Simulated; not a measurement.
# NiMn3N, r2SCAN with spin-orbit coupling: a self-consistent calculation at fixed positions

Program: an electronic-structure code (development build), plane waves with its own PAW datasets. The cell is a known structure type with other elements put in, at an estimated volume. It was generated, and needn't be a real material.

## Input

Lengths are in Å, energies in eV and positions fractional. Keys for the starting density, mixing and convergence are left out.

```yaml
crystal:
  lattice:
    - [3.883558, 0.0, 0.0]
    - [0.0, 3.883558, 0.0]
    - [0.0, 0.0, 3.883558]
  atoms:
    - { symbol: Ni, position: [0.0, 0.0, 0.0], spin: 2, spin_axis: [0.0, 0.0, 1.0] }
    - { symbol: Mn, position: [0.0, 0.5, 0.5], spin: -4.5, spin_axis: [0.0, 0.0, 1.0] }
    - { symbol: Mn, position: [0.5, 0.0, 0.5], spin: 4.5, spin_axis: [0.0, 0.0, 1.0] }
    - { symbol: Mn, position: [0.5, 0.5, 0.0], spin: -4.5, spin_axis: [0.0, 0.0, 1.0] }
    - { symbol: "N", position: [0.5, 0.5, 0.5] }
kpoints:
  mp_grid: { grid: [5, 5, 5], shift: [0.0, 0.0, 0.0] }
magnetization:
  noncollinear: true
  spin_orbit: true
scf:
  occupations: { method: fermi_dirac }
hamiltonian:
  pseudopotentials: { kind: paw_fr }
  xc: r2scan
basis:
  ecutwfc: 500
```

## Result

- Free energy: -17938.9357 eV per cell, -3587.7871 eV per atom (its zero depends on the PAW datasets)
- Energy extrapolated to zero smearing: -17938.8942 eV per cell
- Valence electrons: 68
- k-points at the start of the run: 27
- Spin: spinor wavefunctions
- Total spin moment of the cell: about (0.0, 0.0, -3.6) μB

Electrons near each atom are the smooth valence density's integral over a sphere (radii in Å: Ni 1.38, Mn 1.40, N 1.02). The spheres may overlap, only waves up to 11 Å⁻¹ are summed, and the values aren't ionic charges. The spin moments are the program's own, under a smooth weight round each atom that overlaps its neighbours', so an atom can show some of a neighbour's spin and they needn't add up to the total.

| Atom | Electrons | Spin moment (x, y, z), μB |
|---|---|---|
| Ni 1 | 17.64 | 0.00, 0.00, -0.31 |
| Mn 2 | 14.86 | 0.00, 0.00, -3.24 |
| Mn 3 | 14.84 | 0.00, 0.00, 3.29 |
| Mn 4 | 14.86 | 0.00, 0.00, -3.24 |
| N 5 | 5.30 | 0.00, 0.00, -0.30 |

Long-wave Fourier components of the smooth valence density, as its integral over the cell times exp(-iG·r), in electrons:

| h k l | d, Å | Re | Im |
|---|---|---|---|
| 0 0 1 | 3.884 | -0.58 | 0.00 |
| 0 1 0 | 3.884 | -0.64 | 0.00 |
| 1 0 0 | 3.884 | -0.58 | 0.00 |
| 0 1 1 | 2.746 | 6.38 | 0.00 |
| 0 1 -1 | 2.746 | 6.38 | 0.00 |
| 1 0 1 | 2.746 | 6.37 | 0.00 |
| 1 0 -1 | 2.746 | 6.37 | 0.00 |
| 1 1 0 | 2.746 | 6.38 | 0.00 |
| 1 -1 0 | 2.746 | 6.38 | 0.00 |
| 1 1 1 | 2.242 | 33.9 | 0.00 |
| 1 1 -1 | 2.242 | 33.9 | 0.00 |
| 1 -1 1 | 2.242 | 33.9 | 0.00 |
| 1 -1 -1 | 2.242 | 33.9 | 0.00 |
| 0 0 2 | 1.942 | 34.1 | 0.00 |

This state isn't known to be the ground state.
